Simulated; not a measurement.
# Tl4Ca2O8, PBE: a self-consistent calculation at fixed positions

Program: an electronic-structure code (development build), plane waves with its own PAW datasets. The cell is disordered. It was generated, and needn't be a real material.

## Input

Lengths are in Å, energies in eV and positions fractional. Keys for the starting density, mixing and convergence are left out.

```yaml
crystal:
  lattice:
    - [4.774814, -1.509939, 1.158562]
    - [-0.182398, 6.980665, -0.11469]
    - [0.312855, -0.689767, 6.705204]
  atoms:
    - { symbol: Tl, position: [0.527094, 0.028486, 0.548606] }
    - { symbol: Tl, position: [0.320301, 0.44607, 0.669959] }
    - { symbol: Tl, position: [0.122981, 0.438859, 0.169513] }
    - { symbol: Tl, position: [0.923096, 0.966346, 0.745479] }
    - { symbol: Ca, position: [0.672727, 0.326306, 0.912497] }
    - { symbol: Ca, position: [0.171906, 0.902462, 0.225938] }
    - { symbol: O, position: [0.009385, 0.245222, 0.470926] }
    - { symbol: O, position: [0.671594, 0.658983, 0.40362] }
    - { symbol: O, position: [0.578554, 0.682888, 0.163742] }
    - { symbol: O, position: [0.722651, 0.134845, 0.19863] }
    - { symbol: O, position: [0.489326, 0.350238, 0.314427] }
    - { symbol: O, position: [0.941161, 0.558414, 0.514936] }
    - { symbol: O, position: [0.522525, 0.690754, 0.905649] }
    - { symbol: O, position: [0.916793, 0.71036, 0.950405] }
kpoints:
  mp_grid: { grid: [4, 3, 3], shift: [0.0, 0.5, 0.5] }
magnetization:
  spin_polarized: false
scf:
  occupations: { method: fermi_dirac }
  lower_state_search: "off"
hamiltonian:
  pseudopotentials: { kind: paw }
  xc: pbe
basis:
  ecutwfc: 420
```

## Result

- Free energy: -53930.9756 eV per cell, -3852.2125 eV per atom (its zero depends on the PAW datasets)
- Energy extrapolated to zero smearing: -53930.7922 eV per cell
- Valence electrons: 120
- k-points at the start of the run: 19
- Spin: not polarised

Electrons near each atom are the smooth valence density's integral over a sphere (radii in Å: Tl 1.40, Ca 1.40, O 0.95). The spheres may overlap, only waves up to 11 Å⁻¹ are summed, and the values aren't ionic charges.

| Atom | Electrons |
|---|---|
| Tl 1 | 11.32 |
| Tl 2 | 11.24 |
| Tl 3 | 11.24 |
| Tl 4 | 11.30 |
| Ca 5 | 8.43 |
| Ca 6 | 8.31 |
| O 7 | 5.46 |
| O 8 | 5.35 |
| O 9 | 5.34 |
| O 10 | 5.43 |
| O 11 | 5.37 |
| O 12 | 5.35 |
| O 13 | 5.44 |
| O 14 | 5.40 |

Long-wave Fourier components of the smooth valence density, as its integral over the cell times exp(-iG·r), in electrons:

| h k l | d, Å | Re | Im |
|---|---|---|---|
| 0 1 0 | 6.611 | -9.60 | -1.96 |
| 0 0 1 | 6.441 | -5.76 | -3.69 |
| 1 0 0 | 4.679 | -1.73 | 7.83 |
| 0 1 -1 | 4.676 | -4.96 | 2.64 |
| 0 1 1 | 4.553 | -6.67 | 13.4 |
| 1 -1 0 | 4.516 | 6.19 | 7.54 |
| 1 0 1 | 4.406 | -1.94 | 4.62 |
| 1 -1 1 | 4.318 | -1.11 | 6.81 |
| 1 0 -1 | 3.370 | 5.13 | 3.31 |
| 1 1 0 | 3.370 | -0.27 | 8.54 |
| 0 2 0 | 3.305 | 8.19 | 4.43 |
| 1 -1 -1 | 3.285 | 4.12 | -10.4 |
| 1 1 1 | 3.242 | 2.41 | 3.56 |
| 0 0 2 | 3.220 | -5.33 | -5.25 |

This state isn't known to be the ground state.
